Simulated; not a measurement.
# PHg, PBE: a self-consistent calculation at fixed positions

Program: an electronic-structure code (development build), plane waves with its own PAW datasets. The cell is a known structure type with other elements put in, then strained and with its atoms displaced. It was generated, and needn't be a real material.

## Input

Lengths are in Å, energies in eV and positions fractional. Keys for the starting density, mixing and convergence are left out.

```yaml
crystal:
  lattice:
    - [-0.029717, 3.021085, 2.94859]
    - [2.88065, 0.000944, 2.91793]
    - [2.877726, 2.9875, 0.003868]
  atoms:
    - { symbol: P, position: [0.293582, 0.23213, 0.220068] }
    - { symbol: Hg, position: [0.029205, 0.94018, 0.983757] }
kpoints:
  mp_grid: { grid: [5, 5, 5], shift: [0.0, 0.5, 0.5] }
magnetization:
  spin_polarized: false
scf:
  occupations: { method: fermi_dirac }
  lower_state_search: "off"
hamiltonian:
  pseudopotentials: { kind: paw }
  xc: pbe
basis:
  ecutwfc: 420
```

## Result

- Free energy: -14568.2242 eV per cell, -7284.1121 eV per atom (its zero depends on the PAW datasets)
- Energy extrapolated to zero smearing: -14568.1987 eV per cell
- Valence electrons: 25
- k-points at the start of the run: 63
- Spin: not polarised

Electrons near each atom are the smooth valence density's integral over a sphere (radii in Å: P 1.39, Hg 1.40). The spheres may overlap, only waves up to 11 Å⁻¹ are summed, and the values aren't ionic charges.

| Atom | Electrons |
|---|---|
| P 1 | 4.43 |
| Hg 2 | 18.70 |

Long-wave Fourier components of the smooth valence density, as its integral over the cell times exp(-iG·r), in electrons:

| h k l | d, Å | Re | Im |
|---|---|---|---|
| 1 0 0 | 3.433 | 12.9 | -4.66 |
| 1 1 1 | 3.387 | 13.0 | 6.14 |
| 0 1 0 | 3.386 | 12.9 | 2.85 |
| 0 0 1 | 3.382 | 14.0 | -0.75 |
| 1 0 1 | 3.003 | 10.7 | -0.87 |
| 1 1 0 | 2.931 | 10.4 | 2.60 |
| 0 1 1 | 2.894 | 9.20 | 5.09 |
| 2 1 1 | 2.110 | 8.80 | 0.82 |
| 1 -1 0 | 2.095 | 7.42 | -4.57 |
| 0 1 -1 | 2.086 | 8.36 | 2.22 |
| 1 1 2 | 2.073 | 7.96 | 3.25 |
| 1 0 -1 | 2.069 | 8.18 | -2.47 |
| 1 2 1 | 2.050 | 6.67 | 5.06 |
| 2 0 1 | 1.814 | 6.30 | -1.66 |

This state isn't known to be the ground state.
